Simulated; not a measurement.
# CaAl4, a composed functional: a self-consistent calculation at fixed positions

Program: an electronic-structure code (development build), plane waves with its own PAW datasets. The cell is a crystal's, with a point defect. It was generated, and needn't be a real material.

## Input

Lengths are in Å, energies in eV and positions fractional. Keys for the starting density, mixing and convergence are left out.

```yaml
crystal:
  lattice:
    - [-0.070642, 4.031436, 4.059428]
    - [4.007546, -0.091489, 4.080275]
    - [3.934951, 3.979688, -0.018894]
  atoms:
    - { symbol: Ca, position: [0.884053, 0.866242, 0.881636] }
    - { symbol: Al, position: [0.493231, 0.495916, 0.502474] }
    - { symbol: Al, position: [0.004, 0.49004, 0.508323] }
    - { symbol: Al, position: [0.48981, 0.489729, 0.00978] }
    - { symbol: Al, position: [0.493306, 0.016258, 0.51994] }
kpoints:
  mp_grid: { grid: [4, 4, 4], shift: [0.0, 0.5, 0.0] }
magnetization:
  spin_polarized: false
scf:
  occupations: { method: fermi_dirac }
  lower_state_search: "off"
hamiltonian:
  pseudopotentials: { kind: paw }
  xc: { exchange: b88, correlation: lyp }
basis:
  ecutwfc: 420
```

## Result

- Free energy: -3985.4153 eV per cell, -797.0831 eV per atom (its zero depends on the PAW datasets)
- Energy extrapolated to zero smearing: -3985.3724 eV per cell
- Valence electrons: 22
- k-points at the start of the run: 32
- Spin: not polarised

Electrons near each atom are the smooth valence density's integral over a sphere (radii in Å: Ca 1.40, Al 1.40). The spheres may overlap, only waves up to 11 Å⁻¹ are summed, and the values aren't ionic charges.

| Atom | Electrons |
|---|---|
| Ca 1 | 8.42 |
| Al 2 | 1.98 |
| Al 3 | 1.96 |
| Al 4 | 1.97 |
| Al 5 | 1.96 |

Long-wave Fourier components of the smooth valence density, as the integral over the cell of the density times exp(-iG·r), in electrons:

| h k l | d, Å | Re | Im |
|---|---|---|---|
| 0 1 0 | 4.742 | 1.84 | 5.17 |
| 1 0 0 | 4.710 | 2.45 | 4.69 |
| 0 0 1 | 4.629 | 2.40 | 5.22 |
| 1 1 1 | 4.601 | -1.99 | 5.15 |
| 1 1 0 | 4.079 | -0.01 | 7.19 |
| 1 0 1 | 4.049 | 0.69 | 6.85 |
| 0 1 1 | 4.005 | -0.07 | 7.13 |
| 1 -1 0 | 2.899 | 5.44 | -0.64 |
| 0 1 -1 | 2.888 | 5.43 | 0.55 |
| 2 1 1 | 2.860 | -5.36 | 0.57 |
| 1 2 1 | 2.858 | -5.45 | -0.22 |
| 1 0 -1 | 2.857 | 5.42 | -0.04 |
| 1 1 2 | 2.798 | -5.29 | 0.62 |
| 1 -1 1 | 2.472 | 4.00 | 2.72 |

This state isn't known to be the ground state.
